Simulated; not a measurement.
# SnZr3Mn, r2SCAN0: a self-consistent calculation at fixed positions

Program: an electronic-structure code (development build), plane waves with its own PAW datasets. The cell is a known structure type with other elements put in, then strained and with its atoms displaced. It was generated, and needn't be a real material.

## Input

Lengths are in Å, energies in eV and positions fractional. Keys for the starting density, mixing and convergence are left out.

```yaml
crystal:
  lattice:
    - [5.152026, -0.011247, 0.04382]
    - [-0.011247, 5.095979, -0.008877]
    - [0.04382, -0.008877, 5.223766]
  atoms:
    - { symbol: Sn, position: [0.487879, 0.51275, 0.478284] }
    - { symbol: Zr, position: [0.007457, 0.482716, 0.492942] }
    - { symbol: Zr, position: [0.543539, 0.990608, 0.50894] }
    - { symbol: Zr, position: [0.492846, 0.52779, 0.018798] }
    - { symbol: Mn, position: [0.992849, 0.962184, 0.987539], spin: 4.5 }
kpoints:
  mp_grid: { grid: [2, 2, 2], shift: [0, 0, 0] }
magnetization:
  spin_polarized: true
scf:
  occupations: { method: cold, width: 0.0109 }
hamiltonian:
  pseudopotentials: { kind: paw }
  xc: r2scan0
basis:
  ecutwfc: 500
```

## Result

The hybrid ran on the mesh above. Its free energy and density were then corrected to a 4×4×4 mesh, by adding the change that an r2SCAN run showed between the two meshes.

- Free energy: -22519.4575 eV per cell, -4503.8915 eV per atom (its zero depends on the PAW datasets)
- Valence electrons: 65
- k-points at the start of the run: 8
- Spin: collinear
- Total spin moment of the cell: about 3.3 μB

Electrons near each atom are the smooth valence density's integral over a sphere (radii in Å: Sn 1.40, Zr 1.40, Mn 1.40). The spheres may overlap, only waves up to 11 Å⁻¹ are summed, and the values aren't ionic charges. The spin moments are the program's own, from other spheres that don't overlap.

| Atom | Electrons | Spin moment, μB |
|---|---|---|
| Sn 1 | 13.26 | 0.01 |
| Zr 2 | 9.91 | -0.15 |
| Zr 3 | 9.94 | -0.16 |
| Zr 4 | 9.92 | -0.08 |
| Mn 5 | 13.56 | 4.95 |

Long-wave Fourier components of the smooth valence density, as its integral over the cell times exp(-iG·r), in electrons:

| h k l | d, Å | Re | Im |
|---|---|---|---|
| 0 0 1 | 5.223 | -7.63 | -1.53 |
| 1 0 0 | 5.151 | -7.22 | 1.36 |
| 0 1 0 | 5.096 | -7.66 | 5.10 |
| 1 0 1 | 3.699 | 13.3 | 1.67 |
| 0 1 -1 | 3.654 | 13.6 | -0.25 |
| 0 1 1 | 3.641 | 13.5 | 7.21 |
| 1 0 -1 | 3.637 | 13.8 | -3.01 |
| 1 -1 0 | 3.631 | 13.8 | 4.28 |
| 1 1 0 | 3.615 | 13.5 | 3.28 |
| 1 -1 1 | 3.001 | 19.1 | -5.79 |
| 1 1 1 | 2.986 | 18.2 | 0.17 |
| 1 -1 -1 | 2.961 | 18.0 | -3.67 |
| 1 1 -1 | 2.959 | 18.8 | 2.34 |
| 0 0 2 | 2.612 | 30.5 | 2.18 |

This state isn't known to be the ground state.
